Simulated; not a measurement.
# IrO6Ba2Sr, PBE: a self-consistent calculation at fixed positions

Program: an electronic-structure code (development build), plane waves with its own PAW datasets. The cell matches entry 4030607 of the Crystallography Open Database, at 1.044 times its volume per atom.

## Input

Lengths are in Å, energies in eV and positions fractional. Keys for the starting density, mixing and convergence are left out.

```yaml
crystal:
  lattice:
    - [6.111614, 0.0, 0.0]
    - [3.011357, 5.31823, 0.0]
    - [3.011357, 1.755469, 5.020146]
  atoms:
    - { symbol: Ir, position: [0.5, 0.5, 0.5] }
    - { symbol: O, position: [0.7222, 0.7222, 0.2747] }
    - { symbol: O, position: [0.2747, 0.7222, 0.7222] }
    - { symbol: O, position: [0.7222, 0.2747, 0.7222] }
    - { symbol: O, position: [0.2778, 0.2778, 0.7253] }
    - { symbol: O, position: [0.2778, 0.7253, 0.2778] }
    - { symbol: O, position: [0.7253, 0.2778, 0.2778] }
    - { symbol: Ba, position: [0.2505, 0.2505, 0.2505] }
    - { symbol: Ba, position: [0.7495, 0.7495, 0.7495] }
    - { symbol: Sr, position: [0.0, 0.0, 0.0] }
kpoints:
  mp_grid: { grid: [4, 4, 4], shift: [0.5, 0.5, 0.5] }
magnetization:
  spin_polarized: false
scf:
  occupations: { method: fermi_dirac }
  lower_state_search: "off"
hamiltonian:
  pseudopotentials: { kind: paw }
  xc: pbe
basis:
  ecutwfc: 420
```

## Result

- Free energy: -30788.9058 eV per cell, -3078.8906 eV per atom (its zero depends on the PAW datasets)
- Energy extrapolated to zero smearing: -30788.7711 eV per cell
- Valence electrons: 83
- k-points at the start of the run: 10
- Spin: not polarised

Electrons near each atom are the smooth valence density's integral over a sphere (radii in Å: Ir 1.40, O 0.95, Ba 1.40, Sr 1.40). The spheres may overlap, only waves up to 11 Å⁻¹ are summed, and the values aren't ionic charges.

| Atom | Electrons |
|---|---|
| Ir 1 | 16.89 |
| O 2 | 5.66 |
| O 3 | 5.66 |
| O 4 | 5.66 |
| O 5 | 5.66 |
| O 6 | 5.66 |
| O 7 | 5.66 |
| Ba 8 | 7.31 |
| Ba 9 | 7.31 |
| Sr 10 | 8.25 |

Long-wave Fourier components of the smooth valence density, as its integral over the cell times exp(-iG·r), in electrons:

| h k l | d, Å | Re | Im |
|---|---|---|---|
| 0 0 1 | 5.020 | -11.8 | 0.00 |
| 1 0 0 | 5.020 | -11.8 | 0.00 |
| 0 1 0 | 5.020 | -11.8 | 0.00 |
| 1 1 1 | 4.972 | -12.5 | 0.00 |
| 1 1 0 | 4.337 | 19.2 | 0.00 |
| 1 0 1 | 4.337 | 19.2 | 0.00 |
| 0 1 1 | 4.337 | 19.2 | 0.00 |
| 0 1 -1 | 3.078 | 13.6 | 0.00 |
| 1 0 -1 | 3.078 | 13.6 | 0.00 |
| 1 -1 0 | 3.078 | 13.6 | 0.00 |
| 1 1 2 | 3.056 | 13.7 | 0.00 |
| 1 2 1 | 3.056 | 13.7 | 0.00 |
| 2 1 1 | 3.056 | 13.7 | 0.00 |
| 1 1 -1 | 2.624 | -3.05 | 0.00 |

This state isn't known to be the ground state.
